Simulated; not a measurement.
# RbHgF3As4Sb4, RPBE: a self-consistent calculation at fixed positions

Program: an electronic-structure code (development build), plane waves with its own PAW datasets. The cell is a stack of two films. It was generated, and needn't be a real material.

## Input

Lengths are in Å, energies in eV and positions fractional. Keys for the starting density, mixing and convergence are left out.

```yaml
crystal:
  lattice:
    - [4.190561, -0.001906, 0.042333]
    - [-0.001968, 4.299193, 0.064096]
    - [0.164945, 0.242052, 16.320406]
  atoms:
    - { symbol: Rb, position: [0.499044, 0.090896, 0.063065] }
    - { symbol: Hg, position: [0.100262, 0.537643, 0.21598] }
    - { symbol: F, position: [0.976717, 0.528342, 0.071537] }
    - { symbol: F, position: [0.512376, 0.577949, 0.203991] }
    - { symbol: F, position: [0.947337, 0.063412, 0.213733] }
    - { symbol: As, position: [0.419138, 0.276719, 0.407248] }
    - { symbol: As, position: [0.954084, 0.827183, 0.575675] }
    - { symbol: As, position: [0.433431, 0.402472, 0.734494] }
    - { symbol: As, position: [0.960257, 0.972159, 0.889347] }
    - { symbol: Sb, position: [0.984809, 0.77512, 0.392138] }
    - { symbol: Sb, position: [0.476455, 0.348022, 0.564079] }
    - { symbol: Sb, position: [0.051539, 0.866777, 0.732492] }
    - { symbol: Sb, position: [0.401789, 0.388533, 0.894818] }
kpoints:
  mp_grid: { grid: [4, 4, 2], shift: [0.0, 0.5, 0.5] }
magnetization:
  spin_polarized: false
scf:
  occupations: { method: methfessel_paxton, width: 0.022 }
  lower_state_search: "off"
hamiltonian:
  pseudopotentials: { kind: paw }
  xc: rpbe
basis:
  ecutwfc: 420
```

## Result

- Free energy: -64950.3757 eV per cell, -4996.1827 eV per atom (its zero depends on the PAW datasets)
- Energy extrapolated to zero smearing: -64950.3756 eV per cell
- Valence electrons: 170
- k-points at the start of the run: 16
- Spin: not polarised

Electrons near each atom are the smooth valence density's integral over a sphere (radii in Å: Rb 1.40, Hg 1.40, F 0.96, As 1.40, Sb 1.40). The spheres may overlap, only waves up to 11 Å⁻¹ are summed, and the values aren't ionic charges.

| Atom | Electrons |
|---|---|
| Rb 1 | 7.51 |
| Hg 2 | 19.10 |
| F 3 | 6.67 |
| F 4 | 6.89 |
| F 5 | 6.69 |
| As 6 | 13.94 |
| As 7 | 13.95 |
| As 8 | 14.13 |
| As 9 | 14.03 |
| Sb 10 | 12.91 |
| Sb 11 | 13.03 |
| Sb 12 | 13.18 |
| Sb 13 | 13.10 |

Long-wave Fourier components of the smooth valence density, as its integral over the cell times exp(-iG·r), in electrons:

| h k l | d, Å | Re | Im |
|---|---|---|---|
| 0 0 1 | 16.312 | -8.44 | 3.85 |
| 0 0 2 | 8.156 | -14.0 | 0.93 |
| 0 0 3 | 5.438 | -17.3 | 9.22 |
| 0 1 0 | 4.298 | -16.2 | -0.97 |
| 1 0 0 | 4.190 | 15.9 | -20.3 |
| 0 1 1 | 4.187 | 3.22 | 10.2 |
| 0 1 -1 | 4.126 | -4.79 | -19.7 |
| 0 0 4 | 4.078 | -7.29 | 19.7 |
| 1 0 1 | 4.078 | 5.18 | -10.9 |
| 1 0 -1 | 4.039 | 3.37 | 11.2 |
| 0 1 2 | 3.850 | 20.9 | 1.86 |
| 1 0 2 | 3.758 | -7.35 | 8.66 |
| 0 1 -2 | 3.756 | 4.47 | -20.6 |
| 1 0 -2 | 3.697 | -17.9 | 14.8 |

This state isn't known to be the ground state.
